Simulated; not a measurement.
# SmRbS2, r2SCAN +U with spin-orbit coupling: a self-consistent calculation at fixed positions

Program: an electronic-structure code (development build), plane waves with its own PAW datasets. The cell is a known structure type with other elements put in, at an estimated volume. It was generated, and needn't be a real material.

## Input

Lengths are in Å, energies in eV and positions fractional. Keys for the starting density, mixing and convergence are left out.

```yaml
crystal:
  lattice:
    - [4.049943, 0.0, 0.0]
    - [-2.024972, 3.507361, 0.0]
    - [-2.024972, 1.16912, 7.619329]
  atoms:
    - { symbol: Sm, position: [0.5, 0.5, 0.5], spin: 5, spin_axis: [-0.25407, 0.14669, 0.956] }
    - { symbol: Rb, position: [0.0, 0.0, 0.0] }
    - { symbol: S, position: [0.2309, 0.7691, 0.6927] }
    - { symbol: S, position: [0.7691, 0.2309, 0.3073] }
kpoints:
  mp_grid: { grid: [5, 5, 3], shift: [0.5, 0.5, 0.0] }
magnetization:
  noncollinear: true
  spin_orbit: true
scf:
  occupations: { method: fermi_dirac }
hamiltonian:
  pseudopotentials: { kind: paw_fr }
  xc: r2scan
  hubbard:
    projectors: all-electron-ortho-atomic
    sites: [{ species: Sm, l: f, u: 7.5, j: 0.86 }]
basis:
  ecutwfc: 500
```

## Result

- Free energy: -13333.4536 eV per cell, -3333.3634 eV per atom (its zero depends on the PAW datasets)
- Energy extrapolated to zero smearing: -13333.4536 eV per cell
- Valence electrons: 37
- k-points at the start of the run: 38
- Spin: spinor wavefunctions
- Total spin moment of the cell: about (-1.2, 0.7, 4.7) μB

Electrons near each atom are the smooth valence density's integral over a sphere (radii in Å: Sm 1.40, Rb 1.40, S 1.32). The spheres may overlap, only waves up to 11 Å⁻¹ are summed, and the values aren't ionic charges. The spin moments are the program's own, under a smooth weight round each atom that overlaps its neighbours', so an atom can show some of a neighbour's spin and they needn't add up to the total.

| Atom | Electrons | Spin moment (x, y, z), μB |
|---|---|---|
| Sm 1 | 13.56 | -1.20, 0.69, 4.51 |
| Rb 2 | 7.49 | 0.00, 0.00, 0.00 |
| S 3 | 5.45 | 0.01, 0.00, -0.03 |
| S 4 | 5.45 | 0.01, 0.00, -0.03 |

Eigenvalues of the Hubbard occupation matrices (spin and orbital together):

- Sm 1 4f: 0.00 0.00 0.00 0.00 0.01 0.01 0.01 0.02 0.03 0.99 0.99 0.99 0.99 0.99

Long-wave Fourier components of the smooth valence density, as its integral over the cell times exp(-iG·r), in electrons:

| h k l | d, Å | Re | Im |
|---|---|---|---|
| 0 0 1 | 7.619 | -10.2 | 0.00 |
| 0 0 2 | 3.810 | 10.0 | 0.00 |
| 0 1 0 | 3.467 | -3.91 | 0.00 |
| 1 -1 -1 | 3.467 | -3.91 | 0.00 |
| 1 0 0 | 3.467 | -3.91 | 0.00 |
| 0 1 1 | 3.353 | 7.93 | 0.00 |
| 1 -1 0 | 3.353 | 7.94 | 0.00 |
| 1 0 -1 | 3.353 | 7.93 | 0.00 |
| 0 1 -1 | 2.989 | 17.5 | 0.00 |
| 1 -1 -2 | 2.989 | 17.5 | 0.00 |
| 1 0 1 | 2.989 | 17.5 | 0.00 |
| 0 1 2 | 2.783 | -1.52 | 0.00 |
| 1 -1 1 | 2.783 | -1.54 | 0.00 |
| 1 0 -2 | 2.783 | -1.52 | 0.00 |

This state isn't known to be the ground state. An open f shell has many self-consistent states, and a run often ends in a higher one.
